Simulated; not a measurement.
# Ag2Hg2Sb2S6, r2SCAN: a self-consistent calculation at fixed positions

Program: an electronic-structure code (development build), plane waves with its own PAW datasets. The cell is a known structure type with other elements put in, then strained and with its atoms displaced. It was generated, and needn't be a real material.

## Input

Lengths are in Å, energies in eV and positions fractional. Keys for the starting density, mixing and convergence are left out.

```yaml
crystal:
  lattice:
    - [-8.309191, -0.221782, -0.114275]
    - [-1.63496, -5.916221, 2.967685]
    - [-1.311265, 5.933965, 3.153032]
  atoms:
    - { symbol: Ag, position: [0.758008, 0.951757, 0.019685] }
    - { symbol: Ag, position: [0.249444, 0.051999, 0.996137] }
    - { symbol: Hg, position: [0.231083, 0.714687, 0.353984] }
    - { symbol: Hg, position: [0.688377, 0.387237, 0.73201] }
    - { symbol: Sb, position: [0.695828, 0.686458, 0.383875] }
    - { symbol: Sb, position: [0.208641, 0.363642, 0.633913] }
    - { symbol: S, position: [0.589783, 0.408534, 0.433569] }
    - { symbol: S, position: [0.076274, 0.434946, 0.414196] }
    - { symbol: S, position: [0.015245, 0.206042, 0.747575] }
    - { symbol: S, position: [0.538255, 0.723355, 0.15598] }
    - { symbol: S, position: [0.559459, 0.021291, 0.775351] }
    - { symbol: S, position: [0.048488, 0.778813, 0.030382] }
kpoints:
  mp_grid: { grid: [3, 4, 3], shift: [0.5, 0.5, 0.5] }
magnetization:
  spin_polarized: false
scf:
  occupations: { method: fermi_dirac, width: 0.1322 }
  lower_state_search: "off"
hamiltonian:
  pseudopotentials: { kind: paw }
  xc: r2scan
basis:
  ecutwfc: 500
```

## Result

- Free energy: -61297.3757 eV per cell, -5108.1146 eV per atom (its zero depends on the PAW datasets)
- Energy extrapolated to zero smearing: -61297.3638 eV per cell
- Valence electrons: 144
- k-points at the start of the run: 18
- Spin: not polarised

Electrons near each atom are the smooth valence density's integral over a sphere (radii in Å: Ag 1.40, Hg 1.40, Sb 1.40, S 1.32). The spheres may overlap, only waves up to 11 Å⁻¹ are summed, and the values aren't ionic charges.

| Atom | Electrons |
|---|---|
| Ag 1 | 17.97 |
| Ag 2 | 17.90 |
| Hg 3 | 18.40 |
| Hg 4 | 18.60 |
| Sb 5 | 13.33 |
| Sb 6 | 13.32 |
| S 7 | 5.38 |
| S 8 | 5.50 |
| S 9 | 5.28 |
| S 10 | 5.47 |
| S 11 | 5.40 |
| S 12 | 5.28 |

Long-wave Fourier components of the smooth valence density, as its integral over the cell times exp(-iG·r), in electrons:

| h k l | d, Å | Re | Im |
|---|---|---|---|
| 1 0 0 | 7.526 | -4.24 | -0.12 |
| 0 1 -1 | 5.917 | 5.21 | 3.69 |
| 1 1 0 | 5.555 | 0.17 | -7.09 |
| 0 0 1 | 5.533 | 2.95 | 2.98 |
| 1 0 1 | 5.463 | -8.13 | 6.39 |
| 0 1 0 | 5.396 | -0.20 | 6.85 |
| 1 1 -1 | 4.798 | -9.99 | 3.83 |
| 1 -1 1 | 4.517 | 16.8 | -5.31 |
| 2 1 0 | 3.899 | -8.96 | 11.9 |
| 1 0 -1 | 3.859 | 11.5 | 6.60 |
| 2 0 1 | 3.789 | 0.47 | 17.2 |
| 2 0 0 | 3.763 | -54.6 | -36.6 |
| 1 -1 0 | 3.737 | 4.82 | -1.27 |
| 1 1 1 | 3.396 | -1.29 | -0.30 |

This state isn't known to be the ground state.
